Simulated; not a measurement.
# O7As2Mg2, r2SCAN: a self-consistent calculation at fixed positions

Program: an electronic-structure code (development build), plane waves with its own PAW datasets. The cell matches entry 1528705 of the Crystallography Open Database, at 1.010 times its volume per atom.

## Input

Lengths are in Å, energies in eV and positions fractional. Keys for the starting density, mixing and convergence are left out.

```yaml
crystal:
  lattice:
    - [3.303138, 4.267891, 0.0]
    - [3.303138, -4.267891, 0.0]
    - [1.145974, 0.0, -4.637617]
  atoms:
    - { symbol: O, position: [0.395, 0.065, 0.292] }
    - { symbol: O, position: [0.935, 0.605, 0.708] }
    - { symbol: O, position: [0.605, 0.935, 0.708] }
    - { symbol: O, position: [0.065, 0.395, 0.292] }
    - { symbol: As, position: [0.23, 0.23, 0.108] }
    - { symbol: As, position: [0.77, 0.77, 0.892] }
    - { symbol: O, position: [0.406, 0.406, 0.761] }
    - { symbol: O, position: [0.594, 0.594, 0.239] }
    - { symbol: O, position: [0.0, 0.0, 0.0] }
    - { symbol: Mg, position: [0.303, 0.697, 0.5] }
    - { symbol: Mg, position: [0.697, 0.303, 0.5] }
kpoints:
  mp_grid: { grid: [4, 4, 4], shift: [0.5, 0.5, 0.5] }
magnetization:
  spin_polarized: false
scf:
  occupations: { method: fermi_dirac }
  lower_state_search: "off"
hamiltonian:
  pseudopotentials: { kind: paw }
  xc: r2scan
basis:
  ecutwfc: 500
```

## Result

- Free energy: -17565.9808 eV per cell, -1596.9073 eV per atom (its zero depends on the PAW datasets)
- Energy extrapolated to zero smearing: -17565.9808 eV per cell
- Valence electrons: 92
- k-points at the start of the run: 20
- Spin: not polarised

Electrons near each atom are the smooth valence density's integral over a sphere (radii in Å: O 0.95, As 1.40, Mg 1.40). The spheres may overlap, only waves up to 11 Å⁻¹ are summed, and the values aren't ionic charges.

| Atom | Electrons |
|---|---|
| O 1 | 5.87 |
| O 2 | 5.87 |
| O 3 | 5.87 |
| O 4 | 5.87 |
| As 5 | 16.55 |
| As 6 | 16.55 |
| O 7 | 5.78 |
| O 8 | 5.78 |
| O 9 | 5.96 |
| Mg 10 | 9.49 |
| Mg 11 | 9.49 |

Long-wave Fourier components of the smooth valence density, as its integral over the cell times exp(-iG·r), in electrons:

| h k l | d, Å | Re | Im |
|---|---|---|---|
| 0 1 0 | 5.127 | -4.74 | 0.00 |
| 1 0 0 | 5.127 | -4.74 | 0.00 |
| 0 0 1 | 4.638 | 2.69 | 0.00 |
| 1 -1 0 | 4.268 | 16.3 | 0.00 |
| 0 1 1 | 3.824 | -6.69 | 0.00 |
| 1 0 1 | 3.824 | -6.69 | 0.00 |
| 1 1 0 | 3.207 | -15.2 | 0.00 |
| 0 1 -1 | 3.152 | 26.8 | 0.00 |
| 1 0 -1 | 3.152 | 26.8 | 0.00 |
| 1 -1 1 | 3.140 | 34.4 | 0.00 |
| 1 -1 -1 | 3.140 | 34.4 | 0.00 |
| 1 1 1 | 2.995 | -35.2 | 0.00 |
| 1 -2 0 | 2.601 | 8.65 | 0.00 |
| 2 -1 0 | 2.601 | 8.65 | 0.00 |

This state isn't known to be the ground state.
